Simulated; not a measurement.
# SH2, a composed functional: a self-consistent calculation at fixed positions

Program: an electronic-structure code (development build), plane waves with its own PAW datasets. The system is an isolated atom, molecule or cluster in a periodic box.

## Input

Lengths are in Å, energies in eV and positions fractional. Keys for the starting density, mixing and convergence are left out.

```yaml
crystal:
  lattice:
    - [10.143106, 0.0, 0.0]
    - [0.0, 9.062662, 0.0]
    - [0.0, 0.0, 8.18248]
  atoms:
    - { symbol: S, position: [0.504882232, 0.552236222, 0.504070685] }
    - { symbol: H, position: [0.599932035, 0.447763778, 0.495929315] }
    - { symbol: H, position: [0.400067965, 0.470906982, 0.496283586] }
kpoints:
  mp_grid: { grid: [1, 1, 1], shift: [0.0, 0.0, 0.0] }
magnetization:
  spin_polarized: false
scf:
  occupations: { method: fermi_dirac }
  lower_state_search: "off"
hamiltonian:
  pseudopotentials: { kind: paw }
  xc: { exchange: r2scan, correlation: pbe }
basis:
  ecutwfc: 500
```

## Result

- Free energy: -938.2130 eV per cell, -312.7377 eV per atom (its zero depends on the PAW datasets)
- Energy extrapolated to zero smearing: -938.2130 eV per cell
- Valence electrons: 8
- k-points at the start of the run: 1
- Spin: not polarised

Electrons near each atom are the smooth valence density's integral over a sphere (radii in Å: S 1.32, H 0.66). The spheres may overlap, only waves up to 11 Å⁻¹ are summed, and the values aren't ionic charges.

| Atom | Electrons |
|---|---|
| S 1 | 5.69 |
| H 2 | 0.75 |
| H 3 | 0.81 |

Long-wave Fourier components of the smooth valence density, as its integral over the cell times exp(-iG·r), in electrons:

| h k l | d, Å | Re | Im |
|---|---|---|---|
| 1 0 0 | 10.143 | -7.21 | 0.18 |
| 0 1 0 | 9.063 | -7.00 | 1.42 |
| 0 0 1 | 8.182 | -7.11 | 0.10 |
| 1 1 0 | 6.758 | 6.30 | -1.51 |
| 1 -1 0 | 6.758 | 6.29 | 1.24 |
| 1 0 1 | 6.369 | 6.41 | -0.26 |
| 1 0 -1 | 6.369 | 6.41 | -0.06 |
| 0 1 1 | 6.073 | 6.20 | -1.30 |
| 0 1 -1 | 6.073 | 6.28 | -1.12 |
| 1 1 1 | 5.211 | -5.58 | 1.38 |
| 1 1 -1 | 5.211 | -5.65 | 1.21 |
| 1 -1 1 | 5.211 | -5.63 | -0.98 |
| 1 -1 -1 | 5.211 | -5.57 | -1.15 |
| 2 0 0 | 5.072 | 5.25 | -0.29 |

This state isn't known to be the ground state.
